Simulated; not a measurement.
# V2I2Cl6Ru2, PBE: a self-consistent calculation at fixed positions

Program: an electronic-structure code (development build), plane waves with its own PAW datasets. The cell is disordered. It was generated, and needn't be a real material.

## Input

Lengths are in Å, energies in eV and positions fractional. Keys for the starting density, mixing and convergence are left out.

```yaml
crystal:
  lattice:
    - [6.287133, -0.839584, -0.895607]
    - [-0.635424, 6.588009, -1.103294]
    - [-0.383804, -0.691688, 8.144643]
  atoms:
    - { symbol: V, position: [0.21221, 0.257268, 0.830238] }
    - { symbol: V, position: [0.45117, 0.612676, 0.219467] }
    - { symbol: I, position: [0.475608, 0.472314, 0.577094] }
    - { symbol: I, position: [0.25158, 0.848474, 0.538056] }
    - { symbol: Cl, position: [0.392466, 0.064551, 0.286762] }
    - { symbol: Cl, position: [0.760064, 0.327212, 0.814005] }
    - { symbol: Cl, position: [0.915735, 0.829367, 0.812974] }
    - { symbol: Cl, position: [0.605193, 0.184355, 0.058372] }
    - { symbol: Cl, position: [0.733886, 0.977472, 0.556522] }
    - { symbol: Cl, position: [0.013751, 0.131777, 0.134638] }
    - { symbol: Ru, position: [0.946654, 0.679536, 0.143933] }
    - { symbol: Ru, position: [0.939632, 0.374112, 0.472718] }
kpoints:
  mp_grid: { grid: [3, 3, 3], shift: [0.5, 0.5, 0.0] }
magnetization:
  spin_polarized: false
scf:
  occupations: { method: fermi_dirac }
  lower_state_search: "off"
hamiltonian:
  pseudopotentials: { kind: paw }
  xc: pbe
basis:
  ecutwfc: 420
```

## Result

- Free energy: -39070.1335 eV per cell, -3255.8445 eV per atom (its zero depends on the PAW datasets)
- Energy extrapolated to zero smearing: -39069.6330 eV per cell
- Valence electrons: 134
- k-points at the start of the run: 14
- Spin: not polarised

Electrons near each atom are the smooth valence density's integral over a sphere (radii in Å: V 1.40, I 1.40, Cl 1.28, Ru 1.40). The spheres may overlap, only waves up to 11 Å⁻¹ are summed, and the values aren't ionic charges.

| Atom | Electrons |
|---|---|
| V 1 | 11.34 |
| V 2 | 11.36 |
| I 3 | 14.95 |
| I 4 | 14.93 |
| Cl 5 | 6.09 |
| Cl 6 | 6.09 |
| Cl 7 | 6.07 |
| Cl 8 | 6.05 |
| Cl 9 | 6.10 |
| Cl 10 | 6.06 |
| Ru 11 | 14.41 |
| Ru 12 | 14.40 |

Long-wave Fourier components of the smooth valence density, as its integral over the cell times exp(-iG·r), in electrons:

| h k l | d, Å | Re | Im |
|---|---|---|---|
| 0 0 1 | 7.720 | -18.5 | -3.70 |
| 0 1 0 | 6.300 | -13.0 | -3.12 |
| 1 0 0 | 6.104 | 4.93 | -7.24 |
| 0 1 -1 | 5.756 | -8.92 | -6.57 |
| 1 0 -1 | 5.447 | 8.14 | 9.33 |
| 1 -1 0 | 5.069 | 1.46 | -7.23 |
| 1 0 1 | 4.322 | 11.8 | 8.56 |
| 0 1 1 | 4.312 | 20.2 | -0.70 |
| 1 -1 1 | 4.310 | 12.2 | 3.08 |
| 1 -1 -1 | 4.167 | 14.1 | -17.8 |
| 1 1 -1 | 4.075 | -13.2 | 13.4 |
| 1 1 0 | 3.918 | 10.1 | -4.73 |
| 0 0 2 | 3.860 | 7.70 | -20.3 |
| 0 1 -2 | 3.814 | -20.3 | -9.70 |

This state isn't known to be the ground state.
